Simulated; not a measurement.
# Bi4Mg4Ba2, a composed functional: a self-consistent calculation at fixed positions

Program: an electronic-structure code (development build), plane waves with its own PAW datasets. The cell is a crystal's, with a point defect. It was generated, and needn't be a real material.

## Input

Lengths are in Å, energies in eV and positions fractional. Keys for the starting density, mixing and convergence are left out.

```yaml
crystal:
  lattice:
    - [7.190305, 4.194378, -0.01912]
    - [-2.418101, 4.231326, 0.008086]
    - [2.363095, 4.21536, 8.227438]
  atoms:
    - { symbol: Bi, position: [0.056594, 0.367493, 0.255998] }
    - { symbol: Bi, position: [0.544184, 0.871124, 0.265695] }
    - { symbol: Mg, position: [0.482059, 0.14939, 0.750923] }
    - { symbol: Bi, position: [0.970205, 0.611237, 0.738235] }
    - { symbol: Mg, position: [0.345188, 0.678642, 0.631844] }
    - { symbol: Mg, position: [0.85585, 0.203779, 0.622955] }
    - { symbol: Bi, position: [0.127814, 0.809163, 0.376689] }
    - { symbol: Mg, position: [0.630604, 0.33131, 0.376488] }
    - { symbol: Ba, position: [0.005285, 0.990312, 0.978112] }
    - { symbol: Ba, position: [0.48481, 0.523112, 0.009656] }
kpoints:
  mp_grid: { grid: [3, 4, 3], shift: [0.0, 0.0, 0.5] }
magnetization:
  spin_polarized: false
scf:
  occupations: { method: gaussian, width: 0.1647 }
  lower_state_search: "off"
hamiltonian:
  pseudopotentials: { kind: paw }
  xc: { exchange: r2scan, correlation: pbe }
basis:
  ecutwfc: 500
```

## Result

- Free energy: -69271.9390 eV per cell, -6927.1939 eV per atom (its zero depends on the PAW datasets)
- Energy extrapolated to zero smearing: -69271.9012 eV per cell
- Valence electrons: 120
- k-points at the start of the run: 19
- Spin: not polarised

Electrons near each atom are the smooth valence density's integral over a sphere (radii in Å: Bi 1.40, Mg 1.40, Ba 1.40). The spheres may overlap, only waves up to 11 Å⁻¹ are summed, and the values aren't ionic charges.

| Atom | Electrons |
|---|---|
| Bi 1 | 13.07 |
| Bi 2 | 13.02 |
| Mg 3 | 8.92 |
| Bi 4 | 13.06 |
| Mg 5 | 8.84 |
| Mg 6 | 8.85 |
| Bi 7 | 12.90 |
| Mg 8 | 8.80 |
| Ba 9 | 7.37 |
| Ba 10 | 7.39 |

Long-wave Fourier components of the smooth valence density, as the integral over the cell of the density times exp(-iG·r), in electrons:

| h k l | d, Å | Re | Im |
|---|---|---|---|
| 0 0 1 | 8.233 | -15.5 | -6.06 |
| 1 0 0 | 7.442 | 6.90 | -3.74 |
| 1 0 1 | 7.415 | -6.74 | 4.35 |
| 0 1 1 | 4.677 | 2.51 | -5.11 |
| 0 1 0 | 4.669 | -4.68 | 4.25 |
| 1 0 -1 | 4.592 | 0.61 | -2.65 |
| 1 0 2 | 4.572 | -0.52 | 0.58 |
| 1 1 1 | 4.222 | -24.9 | 2.04 |
| 1 -1 0 | 4.189 | -24.5 | 1.17 |
| 2 0 1 | 4.162 | -29.0 | 2.03 |
| 0 0 2 | 4.116 | -28.9 | 4.50 |
| 1 1 2 | 3.758 | 32.2 | 0.15 |
| 1 1 0 | 3.756 | 9.77 | 2.59 |
| 1 -1 -1 | 3.742 | 9.12 | 5.52 |

This state isn't known to be the ground state.
